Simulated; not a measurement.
# Ba2Te8Al4, a composed functional: a self-consistent calculation at fixed positions

Program: an electronic-structure code (development build), plane waves with its own PAW datasets. The cell is a slab in vacuum. It was generated, and needn't be a real material.

## Input

Lengths are in Å, energies in eV and positions fractional. Keys for the starting density, mixing and convergence are left out.

```yaml
crystal:
  lattice:
    - [6.866137, 0.0, 0.0]
    - [-0.004192, 8.710873, 0.0]
    - [0.0, 0.0, 24.50455255]
  atoms:
    - { symbol: Ba, position: [0.983399, 0.255354, 0.34687432] }
    - { symbol: Ba, position: [0.043578, 0.733889, 0.53501503] }
    - { symbol: Te, position: [0.700648, 0.9536, 0.65312568] }
    - { symbol: Te, position: [0.716727, 0.426179, 0.59343747] }
    - { symbol: Te, position: [0.785151, 0.537526, 0.41297285] }
    - { symbol: Te, position: [0.705402, 0.088092, 0.47502953] }
    - { symbol: Te, position: [0.249083, 0.981084, 0.42427684] }
    - { symbol: Te, position: [0.278014, 0.419644, 0.46402634] }
    - { symbol: Te, position: [0.233437, 0.592032, 0.64116175] }
    - { symbol: Te, position: [0.262793, 0.040571, 0.57586583] }
    - { symbol: Al, position: [0.049268, 0.761695, 0.34995895] }
    - { symbol: Al, position: [0.045503, 0.2248, 0.51505523] }
    - { symbol: Al, position: [0.477161, 0.775684, 0.34868265] }
    - { symbol: Al, position: [0.540556, 0.221446, 0.53229094] }
kpoints:
  mp_grid: { grid: [3, 2, 1], shift: [0.5, 0.0, 0.0] }
magnetization:
  spin_polarized: false
scf:
  occupations: { method: fermi_dirac }
  lower_state_search: "off"
hamiltonian:
  pseudopotentials: { kind: paw }
  xc: { exchange: { rpbe: 0.75, rpw86: 0.25 }, correlation: lyp }
efield:
  axis: 3
  dipole_correction: true
  amplitude: -0.037
basis:
  ecutwfc: 420
```

## Result

- Free energy: -70070.1508 eV per cell, -5005.0108 eV per atom (its zero depends on the PAW datasets)
- Energy extrapolated to zero smearing: -70069.9203 eV per cell
- Valence electrons: 160
- k-points at the start of the run: 4
- Spin: not polarised

Electrons near each atom are the smooth valence density's integral over a sphere (radii in Å: Ba 1.40, Te 1.40, Al 1.40). The spheres may overlap, only waves up to 11 Å⁻¹ are summed, and the values aren't ionic charges.

| Atom | Electrons |
|---|---|
| Ba 1 | 7.31 |
| Ba 2 | 7.36 |
| Te 3 | 13.84 |
| Te 4 | 14.01 |
| Te 5 | 14.08 |
| Te 6 | 14.39 |
| Te 7 | 14.11 |
| Te 8 | 14.13 |
| Te 9 | 13.93 |
| Te 10 | 14.17 |
| Al 11 | 1.67 |
| Al 12 | 1.88 |
| Al 13 | 1.62 |
| Al 14 | 2.44 |

Long-wave Fourier components of the smooth valence density, as its integral over the cell times exp(-iG·r), in electrons:

| h k l | d, Å | Re | Im |
|---|---|---|---|
| 0 0 1 | 24.505 | -129 | 10.2 |
| 0 0 2 | 12.252 | 59.5 | -10.2 |
| 0 1 0 | 8.711 | 2.97 | -7.43 |
| 0 1 1 | 8.208 | -10.9 | 12.5 |
| 0 1 -1 | 8.208 | 5.71 | 7.24 |
| 0 0 3 | 8.168 | 4.10 | -2.49 |
| 0 1 2 | 7.099 | 11.7 | -17.3 |
| 0 1 -2 | 7.099 | -6.08 | -11.7 |
| 1 0 0 | 6.866 | 4.69 | -3.93 |
| 1 0 1 | 6.612 | -4.19 | -4.37 |
| 1 0 -1 | 6.612 | -1.55 | 15.0 |
| 0 0 4 | 6.126 | -31.1 | 20.3 |
| 1 0 2 | 5.990 | -0.33 | 2.96 |
| 1 0 -2 | 5.990 | -1.43 | -18.4 |

This state isn't known to be the ground state.
